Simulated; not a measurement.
# Fe4C4O12, PBE +U: a self-consistent calculation at fixed positions

Program: an electronic-structure code (development build), plane waves with its own PAW datasets. The cell matches entry 9015260 of the Crystallography Open Database, at 1.004 times its volume per atom.

## Input

Lengths are in Å, energies in eV and positions fractional. Keys for the starting density, mixing and convergence are left out.

```yaml
crystal:
  lattice:
    - [0.0, 2.61718321, 9.05885488]
    - [4.53310239, 0.0, 0.0]
    - [0.0, -2.61718321, 4.52942744]
  atoms:
    - { symbol: Fe, position: [0.0, 0.0, 0.0], spin: 4.0 }
    - { symbol: Fe, position: [0.5, 0.5, 0.0], spin: 4.0 }
    - { symbol: Fe, position: [0.0, 0.5, 0.5], spin: 4.0 }
    - { symbol: Fe, position: [0.5, 0.0, 0.5], spin: 4.0 }
    - { symbol: C, position: [0.25, 0.0, 0.25], spin: 0.0 }
    - { symbol: C, position: [0.75, 0.5, 0.25], spin: 0.0 }
    - { symbol: C, position: [0.25, 0.5, 0.75], spin: 0.0 }
    - { symbol: C, position: [0.75, 0.0, 0.75], spin: 0.0 }
    - { symbol: O, position: [0.25, 0.2788, 0.25], spin: 0.0 }
    - { symbol: O, position: [0.75, 0.7788, 0.25], spin: 0.0 }
    - { symbol: O, position: [0.3894, 0.8606, 0.9712], spin: 0.0 }
    - { symbol: O, position: [0.8894, 0.3606, 0.9712], spin: 0.0 }
    - { symbol: O, position: [0.1106, 0.8606, 0.5288], spin: 0.0 }
    - { symbol: O, position: [0.6106, 0.3606, 0.5288], spin: 0.0 }
    - { symbol: O, position: [0.25, 0.2212, 0.75], spin: 0.0 }
    - { symbol: O, position: [0.75, 0.7212, 0.75], spin: 0.0 }
    - { symbol: O, position: [0.1106, 0.6394, 0.0288], spin: 0.0 }
    - { symbol: O, position: [0.6106, 0.1394, 0.0288], spin: 0.0 }
    - { symbol: O, position: [0.3894, 0.6394, 0.4712], spin: 0.0 }
    - { symbol: O, position: [0.8894, 0.1394, 0.4712], spin: 0.0 }
kpoints:
  mp_grid: { grid: [3, 4, 5], shift: [0.5, 0.5, 0.0] }
magnetization:
  spin_polarized: true
scf:
  occupations: { method: fermi_dirac }
  lower_state_search: full
hamiltonian:
  pseudopotentials: { kind: paw }
  xc: pbe
  hubbard:
    projectors: all-electron-ortho-atomic
    sites: [{ species: Fe, l: d, u_eff: 3.16 }]
basis:
  ecutwfc: 420
```

## Result

- Free energy: -25722.4075 eV per cell, -1286.1204 eV per atom (its zero depends on the PAW datasets)
- Energy extrapolated to zero smearing: -25722.4075 eV per cell
- Valence electrons: 152
- k-points at the start of the run: 30 (the crystal's symmetry wasn't imposed)
- Spin: collinear
- Total spin moment of the cell: about 0.0 μB

Electrons near each atom are the smooth valence density's integral over a sphere (radii in Å: Fe 1.40, C 1.06, O 0.95). The spheres may overlap, only waves up to 11 Å⁻¹ are summed, and the values aren't ionic charges. The spin moments are the program's own, from other spheres that don't overlap.

| Atom | Electrons | Spin moment, μB |
|---|---|---|
| Fe 1 | 16.08 | -3.30 |
| Fe 2 | 16.07 | -3.30 |
| Fe 3 | 16.08 | 3.30 |
| Fe 4 | 16.07 | 3.30 |
| C 5 | 6.27 | 0.00 |
| C 6 | 6.27 | 0.00 |
| C 7 | 6.27 | 0.00 |
| C 8 | 6.27 | 0.00 |
| O 9 | 6.10 | 0.00 |
| O 10 | 6.10 | 0.00 |
| O 11 | 6.10 | 0.00 |
| O 12 | 6.10 | 0.00 |
| O 13 | 6.10 | 0.00 |
| O 14 | 6.10 | 0.00 |
| O 15 | 6.10 | 0.00 |
| O 16 | 6.10 | 0.00 |
| O 17 | 6.10 | 0.00 |
| O 18 | 6.10 | 0.00 |
| O 19 | 6.10 | 0.00 |
| O 20 | 6.10 | 0.00 |

Long-wave Fourier components of the smooth valence density, as its integral over the cell times exp(-iG·r), in electrons:

| h k l | d, Å | Re | Im |
|---|---|---|---|
| 1 0 0 | 6.798 | -0.02 | 0.00 |
| 1 1 1 | 3.399 | 26.9 | 0.00 |
| 1 -1 1 | 3.399 | 26.9 | 0.00 |
| 2 0 0 | 3.399 | 27.0 | 0.00 |
| 2 1 1 | 3.204 | 0.03 | 0.00 |
| 2 -1 1 | 3.204 | 0.03 | 0.00 |
| 0 1 1 | 2.899 | 0.04 | 0.00 |
| 0 1 -1 | 2.899 | 0.04 | 0.00 |
| 2 1 0 | 2.720 | 0.10 | 0.00 |
| 2 -1 0 | 2.720 | -0.10 | 0.00 |
| 3 1 1 | 2.569 | 58.4 | 0.00 |
| 3 -1 1 | 2.569 | 58.4 | 0.00 |
| 2 0 2 | 2.569 | 58.2 | 0.00 |
| 3 0 2 | 2.568 | 0.13 | 0.00 |

This state isn't known to be the ground state.
